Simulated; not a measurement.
# Te4Au4I4Cl, a composed functional: a self-consistent calculation at fixed positions

Program: an electronic-structure code (development build), plane waves with its own PAW datasets. The cell is a crystal's, with a point defect. It was generated, and needn't be a real material.

## Input

Lengths are in Å, energies in eV and positions fractional. Keys for the starting density, mixing and convergence are left out.

```yaml
crystal:
  lattice:
    - [7.322746, 0.004531, -0.038459]
    - [0.004724, 7.745231, 0.025625]
    - [-2.071075, 0.022149, 7.06957]
  atoms:
    - { symbol: Te, position: [0.664256, 0.134287, 0.99434] }
    - { symbol: Te, position: [0.334256, 0.640802, 0.508374] }
    - { symbol: Te, position: [0.329287, 0.868799, 0.00778] }
    - { symbol: Te, position: [0.673414, 0.374774, 0.494981] }
    - { symbol: Au, position: [0.460275, 0.136447, 0.236514] }
    - { symbol: Au, position: [0.530094, 0.642054, 0.262394] }
    - { symbol: Au, position: [0.536263, 0.862298, 0.761712] }
    - { symbol: Au, position: [0.468736, 0.360151, 0.741963] }
    - { symbol: I, position: [0.172656, 0.090052, 0.385364] }
    - { symbol: I, position: [0.811902, 0.590967, 0.097751] }
    - { symbol: I, position: [0.824865, 0.910482, 0.609617] }
    - { symbol: I, position: [0.184531, 0.412336, 0.884151] }
    - { symbol: Cl, position: [0.096118, 0.812622, 0.192887] }
kpoints:
  mp_grid: { grid: [3, 3, 3], shift: [0.5, 0.0, 0.0] }
magnetization:
  spin_polarized: false
scf:
  occupations: { method: gaussian, width: 0.2315 }
  lower_state_search: "off"
hamiltonian:
  pseudopotentials: { kind: paw }
  xc: { exchange: r2scan, correlation: pbesol }
basis:
  ecutwfc: 500
```

## Result

- Free energy: -111963.7944 eV per cell, -8612.5996 eV per atom (its zero depends on the PAW datasets)
- Energy extrapolated to zero smearing: -111963.7349 eV per cell
- Valence electrons: 215
- k-points at the start of the run: 14
- Spin: not polarised

Electrons near each atom are the smooth valence density's integral over a sphere (radii in Å: Te 1.40, Au 1.40, I 1.40, Cl 1.28). The spheres may overlap, only waves up to 11 Å⁻¹ are summed, and the values aren't ionic charges.

| Atom | Electrons |
|---|---|
| Te 1 | 14.11 |
| Te 2 | 14.09 |
| Te 3 | 14.12 |
| Te 4 | 14.04 |
| Au 5 | 17.90 |
| Au 6 | 17.93 |
| Au 7 | 17.93 |
| Au 8 | 17.92 |
| I 9 | 15.11 |
| I 10 | 15.10 |
| I 11 | 15.11 |
| I 12 | 15.12 |
| Cl 13 | 6.37 |

Long-wave Fourier components of the smooth valence density, as its integral over the cell times exp(-iG·r), in electrons:

| h k l | d, Å | Re | Im |
|---|---|---|---|
| 0 1 0 | 7.745 | 3.07 | 7.01 |
| 0 0 1 | 7.059 | 3.27 | -4.48 |
| 1 0 0 | 7.017 | -64.0 | -3.61 |
| 1 0 -1 | 5.890 | 4.20 | 2.96 |
| 0 1 1 | 5.234 | 6.73 | -3.05 |
| 1 1 0 | 5.208 | 1.57 | 0.87 |
| 0 1 -1 | 5.200 | -2.83 | 4.69 |
| 1 -1 0 | 5.192 | 3.91 | -5.72 |
| 1 -1 -1 | 4.695 | 5.47 | -4.53 |
| 1 1 -1 | 4.681 | 1.39 | 7.05 |
| 1 0 1 | 4.388 | -4.52 | -4.71 |
| 0 2 0 | 3.873 | 3.49 | 3.33 |
| 1 1 1 | 3.828 | -60.9 | -1.86 |
| 1 -1 1 | 3.808 | -64.5 | -2.90 |

This state isn't known to be the ground state.
